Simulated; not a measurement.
# Ca3Cd2As4, r2SCAN: a self-consistent calculation at fixed positions

Program: an electronic-structure code (development build), plane waves with its own PAW datasets. The cell is a crystal's, with a point defect. It was generated, and needn't be a real material.

## Input

Lengths are in Å, energies in eV and positions fractional. Keys for the starting density, mixing and convergence are left out.

```yaml
crystal:
  lattice:
    - [4.38426, 0.017209, -0.005099]
    - [2.159226, -8.263306, 0.015343]
    - [0.008436, 0.015483, -7.249051]
  atoms:
    - { symbol: Ca, position: [0.721837, 0.575625, 0.930708] }
    - { symbol: Ca, position: [0.461619, 0.062213, 0.77212] }
    - { symbol: Ca, position: [0.578245, 0.904056, 0.270396] }
    - { symbol: Cd, position: [0.105712, 0.825405, 0.601622] }
    - { symbol: Cd, position: [0.886087, 0.202667, 0.089403] }
    - { symbol: As, position: [0.059666, 0.896574, 0.009082] }
    - { symbol: As, position: [0.960086, 0.121901, 0.493174] }
    - { symbol: As, position: [0.322258, 0.357943, 0.998679] }
    - { symbol: As, position: [0.649186, 0.65002, 0.489542] }
kpoints:
  mp_grid: { grid: [4, 2, 3], shift: [0.0, 0.0, 0.0] }
magnetization:
  spin_polarized: false
scf:
  occupations: { method: fermi_dirac, width: 0.043 }
  lower_state_search: "off"
hamiltonian:
  pseudopotentials: { kind: paw }
  xc: r2scan
basis:
  ecutwfc: 500
```

## Result

- Free energy: -41464.9743 eV per cell, -4607.2194 eV per atom (its zero depends on the PAW datasets)
- Energy extrapolated to zero smearing: -41464.9565 eV per cell
- Valence electrons: 130
- k-points at the start of the run: 14
- Spin: not polarised

Electrons near each atom are the smooth valence density's integral over a sphere (radii in Å: Ca 1.40, Cd 1.40, As 1.40). The spheres may overlap, only waves up to 11 Å⁻¹ are summed, and the values aren't ionic charges.

| Atom | Electrons |
|---|---|
| Ca 1 | 8.33 |
| Ca 2 | 8.44 |
| Ca 3 | 8.52 |
| Cd 4 | 18.83 |
| Cd 5 | 18.82 |
| As 6 | 14.15 |
| As 7 | 13.96 |
| As 8 | 14.14 |
| As 9 | 13.95 |

Long-wave Fourier components of the smooth valence density, as its integral over the cell times exp(-iG·r), in electrons:

| h k l | d, Å | Re | Im |
|---|---|---|---|
| 0 1 0 | 8.272 | 26.1 | 3.65 |
| 0 0 1 | 7.249 | 8.73 | 2.61 |
| 0 1 -1 | 5.463 | 3.52 | -27.4 |
| 0 1 1 | 5.440 | -19.0 | -28.8 |
| 1 0 0 | 4.246 | 21.0 | 6.44 |
| 1 1 0 | 4.230 | 25.5 | -11.2 |
| 0 2 0 | 4.136 | -13.5 | 0.14 |
| 1 0 1 | 3.669 | 13.5 | -6.06 |
| 1 0 -1 | 3.659 | -12.9 | -4.66 |
| 1 1 1 | 3.655 | -10.0 | 12.3 |
| 1 1 -1 | 3.651 | 5.69 | 12.8 |
| 0 0 2 | 3.624 | 47.6 | -18.2 |
| 0 2 -1 | 3.599 | 3.63 | 15.6 |
| 0 2 1 | 3.586 | 4.14 | 26.0 |

This state isn't known to be the ground state.
